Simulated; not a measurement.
# Cu2Ag2Se2, PBE: a self-consistent calculation at fixed positions

Program: an electronic-structure code (development build), plane waves with its own PAW datasets. The cell is a known structure type with other elements put in, then strained and with its atoms displaced. It was generated, and needn't be a real material.

## Input

Lengths are in Å, energies in eV and positions fractional. Keys for the starting density, mixing and convergence are left out.

```yaml
crystal:
  lattice:
    - [2.05754, 3.361808, 0.007328]
    - [1.983313, -3.316275, -0.03718]
    - [0.058593, -0.053589, -8.178267]
  atoms:
    - { symbol: Cu, position: [0.446868, 0.558789, 0.75066] }
    - { symbol: Cu, position: [0.563326, 0.433091, 0.25241] }
    - { symbol: Ag, position: [0.989981, 0.018987, 0.494702] }
    - { symbol: Ag, position: [0.999785, 0.996612, 0.000128] }
    - { symbol: Se, position: [0.789696, 0.214442, 0.75117] }
    - { symbol: Se, position: [0.205142, 0.771849, 0.250513] }
kpoints:
  mp_grid: { grid: [5, 5, 3], shift: [0.5, 0.5, 0.5] }
magnetization:
  spin_polarized: false
scf:
  occupations: { method: fermi_dirac }
  lower_state_search: "off"
hamiltonian:
  pseudopotentials: { kind: paw }
  xc: pbe
basis:
  ecutwfc: 420
```

## Result

- Free energy: -39369.4524 eV per cell, -6561.5754 eV per atom (its zero depends on the PAW datasets)
- Energy extrapolated to zero smearing: -39369.4500 eV per cell
- Valence electrons: 108
- k-points at the start of the run: 38
- Spin: not polarised

Electrons near each atom are the smooth valence density's integral over a sphere (radii in Å: Cu 1.40, Ag 1.40, Se 1.40). The spheres may overlap, only waves up to 11 Å⁻¹ are summed, and the values aren't ionic charges.

| Atom | Electrons |
|---|---|
| Cu 1 | 18.86 |
| Cu 2 | 18.87 |
| Ag 3 | 18.04 |
| Ag 4 | 18.08 |
| Se 5 | 15.41 |
| Se 6 | 15.39 |

Long-wave Fourier components of the smooth valence density, as the integral over the cell of the density times exp(-iG·r), in electrons:

| h k l | d, Å | Re | Im |
|---|---|---|---|
| 0 0 1 | 8.177 | -0.13 | -0.60 |
| 0 0 2 | 4.088 | -28.1 | 1.87 |
| 1 0 0 | 3.491 | 5.12 | 1.92 |
| 0 1 0 | 3.422 | 3.25 | -1.88 |
| 1 -1 0 | 3.338 | 28.0 | 1.47 |
| 1 0 1 | 3.217 | -10.9 | -1.96 |
| 1 0 -1 | 3.204 | 11.3 | 0.35 |
| 0 1 1 | 3.179 | 10.9 | 2.06 |
| 0 1 -1 | 3.135 | -10.2 | 1.61 |
| 1 -1 -1 | 3.105 | 29.9 | -3.34 |
| 1 -1 1 | 3.076 | -29.6 | -1.33 |
| 0 0 3 | 2.726 | 0.39 | -1.21 |
| 1 0 2 | 2.663 | 43.1 | 0.13 |
| 0 1 2 | 2.650 | 44.8 | -0.34 |

This state isn't known to be the ground state.
